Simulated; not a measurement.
# Ta4O10, r2SCAN: a self-consistent calculation at fixed positions

Program: an electronic-structure code (development build), plane waves with its own PAW datasets. The cell is strained, with displaced atoms. It was generated, and needn't be a real material.

## Input

Lengths are in Å, energies in eV and positions fractional. Keys for the starting density, mixing and convergence are left out.

```yaml
crystal:
  lattice:
    - [6.48544902, 2.49826987, -0.01684728]
    - [6.46702843, -2.44974756, -0.02719081]
    - [1.398211, -0.00624768, -5.44752837]
  atoms:
    - { symbol: Ta, position: [0.378943, 0.88591105, 0.74021742] }
    - { symbol: Ta, position: [0.12875179, 0.60418501, 0.76469278] }
    - { symbol: Ta, position: [0.60357708, 0.11530459, 0.25250177] }
    - { symbol: Ta, position: [0.90219441, 0.38510319, 0.22724652] }
    - { symbol: O, position: [0.10654646, 0.8955701, 0.74647212] }
    - { symbol: O, position: [0.89843386, 0.10477294, 0.2609668] }
    - { symbol: O, position: [0.43760518, 0.33497795, 0.01086978] }
    - { symbol: O, position: [0.64027698, 0.57500786, 0.50157037] }
    - { symbol: O, position: [0.55443499, 0.66988747, 0.99694587] }
    - { symbol: O, position: [0.33965062, 0.4343447, 0.49574858] }
    - { symbol: O, position: [0.72936205, 0.86475271, 0.66296819] }
    - { symbol: O, position: [0.13388201, 0.2618949, 0.85222287] }
    - { symbol: O, position: [0.26777801, 0.14358911, 0.35000456] }
    - { symbol: O, position: [0.88558761, 0.7161868, 0.16442734] }
kpoints:
  mp_grid: { grid: [4, 4, 4], shift: [0.0, 0.5, 0.5] }
magnetization:
  spin_polarized: false
scf:
  occupations: { method: gaussian, width: 0.0573 }
  lower_state_search: "off"
hamiltonian:
  pseudopotentials: { kind: paw }
  xc: r2scan
basis:
  ecutwfc: 500
```

## Result

- Free energy: -45477.7252 eV per cell, -3248.4089 eV per atom (its zero depends on the PAW datasets)
- Energy extrapolated to zero smearing: -45477.7252 eV per cell
- Valence electrons: 112
- k-points at the start of the run: 32
- Spin: not polarised

Electrons near each atom are the smooth valence density's integral over a sphere (radii in Å: Ta 1.40, O 0.95). The spheres may overlap, only waves up to 11 Å⁻¹ are summed, and the values aren't ionic charges.

| Atom | Electrons |
|---|---|
| Ta 1 | 12.38 |
| Ta 2 | 11.95 |
| Ta 3 | 12.35 |
| Ta 4 | 11.71 |
| O 5 | 5.91 |
| O 6 | 5.78 |
| O 7 | 6.08 |
| O 8 | 5.81 |
| O 9 | 5.94 |
| O 10 | 5.88 |
| O 11 | 5.72 |
| O 12 | 5.80 |
| O 13 | 5.82 |
| O 14 | 5.79 |

Long-wave Fourier components of the smooth valence density, as its integral over the cell times exp(-iG·r), in electrons:

| h k l | d, Å | Re | Im |
|---|---|---|---|
| 1 1 0 | 6.267 | -10.1 | 0.00 |
| 0 0 1 | 5.443 | 0.95 | -0.36 |
| 1 1 1 | 4.743 | 0.45 | 1.81 |
| 1 0 0 | 4.615 | -1.56 | -3.26 |
| 0 1 0 | 4.589 | -1.52 | -0.34 |
| 0 1 1 | 3.688 | -27.0 | 0.11 |
| 1 0 1 | 3.685 | 25.8 | -0.75 |
| 1 1 -1 | 3.676 | -2.11 | -2.10 |
| 1 0 -1 | 3.375 | -19.4 | 0.93 |
| 0 1 -1 | 3.353 | 20.9 | -1.44 |
| 2 1 0 | 3.205 | 2.13 | -0.86 |
| 1 2 0 | 3.179 | 4.34 | 0.44 |
| 2 2 0 | 3.134 | -27.1 | -0.94 |
| 2 2 1 | 3.071 | -1.92 | -0.17 |

This state isn't known to be the ground state.
